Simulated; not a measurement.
# TiCs2Br6, r2SCAN: a self-consistent calculation at fixed positions

Program: an electronic-structure code (development build), plane waves with its own PAW datasets. The cell is a known structure type with other elements put in, then strained and with its atoms displaced. It was generated, and needn't be a real material.

## Input

Lengths are in Å, energies in eV and positions fractional. Keys for the starting density, mixing and convergence are left out.

```yaml
crystal:
  lattice:
    - [0.225392, 5.181554, 5.35671]
    - [5.657416, -0.017166, 5.599268]
    - [5.575375, 5.342071, 0.064875]
  atoms:
    - { symbol: Ti, position: [0.007419, 0.987749, 0.00516] }
    - { symbol: Cs, position: [0.243612, 0.253518, 0.246901] }
    - { symbol: Cs, position: [0.749818, 0.756782, 0.746716] }
    - { symbol: Br, position: [0.76677, 0.229225, 0.233131] }
    - { symbol: Br, position: [0.233293, 0.761003, 0.232627] }
    - { symbol: Br, position: [0.230649, 0.78585, 0.760323] }
    - { symbol: Br, position: [0.77951, 0.224792, 0.773655] }
    - { symbol: Br, position: [0.229647, 0.231088, 0.773381] }
    - { symbol: Br, position: [0.76652, 0.76427, 0.23192] }
kpoints:
  mp_grid: { grid: [3, 3, 3], shift: [0.5, 0.5, 0.0] }
magnetization:
  spin_polarized: false
scf:
  occupations: { method: gaussian, width: 0.1694 }
  lower_state_search: "off"
hamiltonian:
  pseudopotentials: { kind: paw }
  xc: r2scan
basis:
  ecutwfc: 500
```

## Result

- Free energy: -30648.9864 eV per cell, -3405.4429 eV per atom (its zero depends on the PAW datasets)
- Energy extrapolated to zero smearing: -30648.9864 eV per cell
- Valence electrons: 72
- k-points at the start of the run: 14
- Spin: not polarised

Electrons near each atom are the smooth valence density's integral over a sphere (radii in Å: Ti 1.40, Cs 1.40, Br 1.40). The spheres may overlap, only waves up to 11 Å⁻¹ are summed, and the values aren't ionic charges.

| Atom | Electrons |
|---|---|
| Ti 1 | 10.91 |
| Cs 2 | 6.68 |
| Cs 3 | 6.68 |
| Br 4 | 6.11 |
| Br 5 | 6.15 |
| Br 6 | 6.14 |
| Br 7 | 6.15 |
| Br 8 | 6.12 |
| Br 9 | 6.12 |

Long-wave Fourier components of the smooth valence density, as its integral over the cell times exp(-iG·r), in electrons:

| h k l | d, Å | Re | Im |
|---|---|---|---|
| 0 1 0 | 6.365 | 15.0 | 0.69 |
| 1 1 1 | 6.336 | 14.5 | -0.09 |
| 0 0 1 | 6.248 | 14.2 | -0.36 |
| 1 0 0 | 6.000 | 14.6 | -0.46 |
| 0 1 1 | 5.495 | 8.71 | 1.13 |
| 1 1 0 | 5.437 | 8.55 | -0.21 |
| 1 0 1 | 5.267 | 8.77 | -0.40 |
| 1 2 1 | 3.980 | 9.72 | 1.00 |
| 1 1 2 | 3.857 | 9.55 | 0.18 |
| 0 1 -1 | 3.849 | 9.35 | -0.87 |
| 1 0 -1 | 3.760 | 9.18 | -0.41 |
| 1 -1 0 | 3.750 | 9.39 | -0.37 |
| 2 1 1 | 3.720 | 9.27 | 0.01 |
| 1 2 2 | 3.366 | 6.83 | 0.50 |

This state isn't known to be the ground state.
